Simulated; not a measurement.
# Rb2O6N2, r2SCAN: a self-consistent calculation at fixed positions

Program: an electronic-structure code (development build), plane waves with its own PAW datasets. The cell is a known structure type with other elements put in, at an estimated volume, with no exact symmetry. It was generated, and needn't be a real material.

## Input

Lengths are in Å, energies in eV and positions fractional. Keys for the starting density, mixing and convergence are left out.

```yaml
crystal:
  lattice:
    - [5.59680154, 0.02101844, 0.00257381]
    - [0.01921537, 5.28277069, 0.00427264]
    - [0.00217892, 0.00395693, 4.7560367]
  atoms:
    - { symbol: Rb, position: [0.995984, 0.499578, 0.599315] }
    - { symbol: Rb, position: [0.503738, 0.000511, 0.399014] }
    - { symbol: O, position: [0.000132, 0.996254, 0.262153] }
    - { symbol: O, position: [0.497072, 0.506569, 0.738236] }
    - { symbol: O, position: [0.189893, 0.995057, 0.870368] }
    - { symbol: O, position: [0.808145, 0.00365, 0.875815] }
    - { symbol: O, position: [0.688021, 0.496291, 0.125123] }
    - { symbol: O, position: [0.318425, 0.496536, 0.132078] }
    - { symbol: "N", position: [0.998758, 0.011559, 0.99459] }
    - { symbol: "N", position: [0.498052, 0.499298, 0.994872] }
kpoints:
  mp_grid: { grid: [3, 4, 4], shift: [0.0, 0.5, 0.5] }
magnetization:
  spin_polarized: false
scf:
  occupations: { method: fermi_dirac }
  lower_state_search: "off"
hamiltonian:
  pseudopotentials: { kind: paw }
  xc: r2scan
basis:
  ecutwfc: 500
```

## Result

- Free energy: -10731.6095 eV per cell, -1073.1610 eV per atom (its zero depends on the PAW datasets)
- Energy extrapolated to zero smearing: -10731.6095 eV per cell
- Valence electrons: 64
- k-points at the start of the run: 24
- Spin: not polarised

Electrons near each atom are the smooth valence density's integral over a sphere (radii in Å: Rb 1.40, O 0.95, N 1.02). The spheres may overlap, only waves up to 11 Å⁻¹ are summed, and the values aren't ionic charges.

| Atom | Electrons |
|---|---|
| Rb 1 | 7.48 |
| Rb 2 | 7.48 |
| O 3 | 5.98 |
| O 4 | 6.09 |
| O 5 | 6.07 |
| O 6 | 6.11 |
| O 7 | 6.08 |
| O 8 | 6.15 |
| N 9 | 6.95 |
| N 10 | 7.17 |

Long-wave Fourier components of the smooth valence density, as the integral over the cell of the density times exp(-iG·r), in electrons:

| h k l | d, Å | Re | Im |
|---|---|---|---|
| 1 0 0 | 5.597 | -0.38 | 0.33 |
| 0 1 0 | 5.283 | -0.02 | -0.20 |
| 0 0 1 | 4.756 | 11.5 | 0.07 |
| 1 1 0 | 3.856 | 14.1 | -0.14 |
| 1 -1 0 | 3.828 | 13.5 | 0.28 |
| 1 0 1 | 3.626 | -0.13 | 1.76 |
| 1 0 -1 | 3.623 | -0.35 | -1.51 |
| 0 1 1 | 3.538 | -0.21 | -2.05 |
| 0 1 -1 | 3.532 | 0.32 | 1.30 |
| 1 1 1 | 2.998 | 17.1 | -0.01 |
| 1 1 -1 | 2.993 | 16.0 | -0.25 |
| 1 -1 -1 | 2.983 | 16.3 | 0.31 |
| 1 -1 1 | 2.981 | 15.9 | -0.09 |
| 2 0 0 | 2.798 | 9.10 | 0.42 |

This state isn't known to be the ground state.
